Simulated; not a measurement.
# Cr2, PBE: a self-consistent calculation at fixed positions

Program: an electronic-structure code (development build), plane waves with its own PAW datasets. The cell is disordered. It was generated, and needn't be a real material.

## Input

Lengths are in Å, energies in eV and positions fractional. Keys for the starting density, mixing and convergence are left out.

```yaml
crystal:
  lattice:
    - [3.251195, 0.205604, 0.284181]
    - [-0.451822, 2.585457, -1.311841]
    - [0.446788, 2.025329, 2.799705]
  atoms:
    - { symbol: Cr, position: [0.445907, 0.259985, 0.785816] }
    - { symbol: Cr, position: [0.882735, 0.668895, 0.162477] }
kpoints:
  mp_grid: { grid: [6, 6, 5], shift: [0.0, 0.0, 0.5] }
magnetization:
  spin_polarized: false
scf:
  occupations: { method: fermi_dirac }
  lower_state_search: "off"
hamiltonian:
  pseudopotentials: { kind: paw }
  xc: pbe
basis:
  ecutwfc: 420
```

## Result

- Free energy: -6753.5209 eV per cell, -3376.7604 eV per atom (its zero depends on the PAW datasets)
- Energy extrapolated to zero smearing: -6753.4740 eV per cell
- Valence electrons: 28
- k-points at the start of the run: 92
- Spin: not polarised

Electrons near each atom are the smooth valence density's integral over a sphere (radii in Å: Cr 1.40). The spheres may overlap, only waves up to 11 Å⁻¹ are summed, and the values aren't ionic charges.

| Atom | Electrons |
|---|---|
| Cr 1 | 13.43 |
| Cr 2 | 13.43 |

Long-wave Fourier components of the smooth valence density, as its integral over the cell times exp(-iG·r), in electrons:

| h k l | d, Å | Re | Im |
|---|---|---|---|
| 0 0 1 | 3.337 | 7.51 | 1.23 |
| 1 0 0 | 3.131 | -1.95 | 3.27 |
| 0 1 0 | 2.864 | -5.03 | -1.14 |
| 1 0 1 | 2.648 | 9.16 | -10.9 |
| 0 1 1 | 2.385 | 11.2 | 4.57 |
| 1 -1 0 | 2.324 | 4.72 | -14.5 |
| 1 0 -1 | 2.037 | -4.79 | 12.1 |
| 0 1 -1 | 2.010 | -13.0 | -0.80 |
| 1 -1 1 | 1.955 | 1.74 | -3.36 |
| 1 1 0 | 1.951 | -7.70 | 8.07 |
| 1 1 1 | 1.933 | -7.73 | 5.83 |
| 1 -1 -1 | 1.863 | 0.84 | -5.47 |
| 0 0 2 | 1.669 | -7.00 | -2.36 |
| 1 0 2 | 1.660 | 6.63 | -5.67 |

This state isn't known to be the ground state.
